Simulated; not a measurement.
# NbAl8Fe4, a composed functional: a self-consistent calculation at fixed positions

Program: an electronic-structure code (development build), plane waves with its own PAW datasets. The cell is a known structure type with other elements put in, at an estimated volume. It was generated, and needn't be a real material.

## Input

Lengths are in Å, energies in eV and positions fractional. Keys for the starting density, mixing and convergence are left out.

```yaml
crystal:
  lattice:
    - [0.0, 0.0, 5.014274]
    - [4.337003, -4.337003, 2.507137]
    - [4.337003, 4.337003, -2.507137]
  atoms:
    - { symbol: Nb, position: [0.0, 0.0, 0.0] }
    - { symbol: Al, position: [0.5, 0.7807, 0.7807] }
    - { symbol: Al, position: [0.2807, 0.2193, 0.7807] }
    - { symbol: Al, position: [0.5, 0.2193, 0.2193] }
    - { symbol: Al, position: [0.7193, 0.7807, 0.2193] }
    - { symbol: Al, position: [0.0, 0.34049, 0.34049] }
    - { symbol: Al, position: [0.34049, 0.65951, 0.34049] }
    - { symbol: Al, position: [0.0, 0.65951, 0.65951] }
    - { symbol: Al, position: [0.65951, 0.34049, 0.65951] }
    - { symbol: Fe, position: [0.5, 0.0, 0.5] }
    - { symbol: Fe, position: [0.5, 0.5, 0.0] }
    - { symbol: Fe, position: [0.0, 0.0, 0.5] }
    - { symbol: Fe, position: [0.0, 0.5, 0.0] }
kpoints:
  mp_grid: { grid: [4, 3, 3], shift: [0.0, 0.5, 0.5] }
magnetization:
  spin_polarized: false
scf:
  occupations: { method: fermi_dirac, width: 0.0716 }
  lower_state_search: "off"
hamiltonian:
  pseudopotentials: { kind: paw }
  xc: { exchange: rpbe, correlation: vwn5 }
basis:
  ecutwfc: 420
```

## Result

- Free energy: -27089.7034 eV per cell, -2083.8233 eV per atom (its zero depends on the PAW datasets)
- Energy extrapolated to zero smearing: -27089.5565 eV per cell
- Valence electrons: 101
- k-points at the start of the run: 14
- Spin: not polarised

Electrons near each atom are the smooth valence density's integral over a sphere (radii in Å: Nb 1.40, Al 1.40, Fe 1.40). The spheres may overlap, only waves up to 11 Å⁻¹ are summed, and the values aren't ionic charges.

| Atom | Electrons |
|---|---|
| Nb 1 | 11.08 |
| Al 2 | 2.45 |
| Al 3 | 2.45 |
| Al 4 | 2.45 |
| Al 5 | 2.45 |
| Al 6 | 2.28 |
| Al 7 | 2.28 |
| Al 8 | 2.28 |
| Al 9 | 2.28 |
| Fe 10 | 16.02 |
| Fe 11 | 16.02 |
| Fe 12 | 16.02 |
| Fe 13 | 16.02 |

Long-wave Fourier components of the smooth valence density, as its integral over the cell times exp(-iG·r), in electrons:

| h k l | d, Å | Re | Im |
|---|---|---|---|
| 0 0 1 | 6.133 | 8.08 | 0.00 |
| 0 1 0 | 6.133 | 8.08 | 0.00 |
| 1 0 0 | 4.341 | 7.22 | 0.00 |
| 1 0 -1 | 4.341 | 7.23 | 0.00 |
| 1 1 0 | 4.341 | 7.23 | 0.00 |
| 1 1 -1 | 4.341 | 7.23 | 0.00 |
| 0 1 1 | 4.337 | -43.2 | 0.00 |
| 0 1 -1 | 4.337 | -43.2 | 0.00 |
| 1 0 1 | 3.068 | 6.69 | 0.00 |
| 1 0 -2 | 3.068 | 6.70 | 0.00 |
| 1 1 1 | 3.068 | 6.69 | 0.00 |
| 1 1 -2 | 3.068 | 6.70 | 0.00 |
| 1 2 0 | 3.068 | 6.70 | 0.00 |
| 1 2 -1 | 3.068 | 6.70 | 0.00 |

This state isn't known to be the ground state.
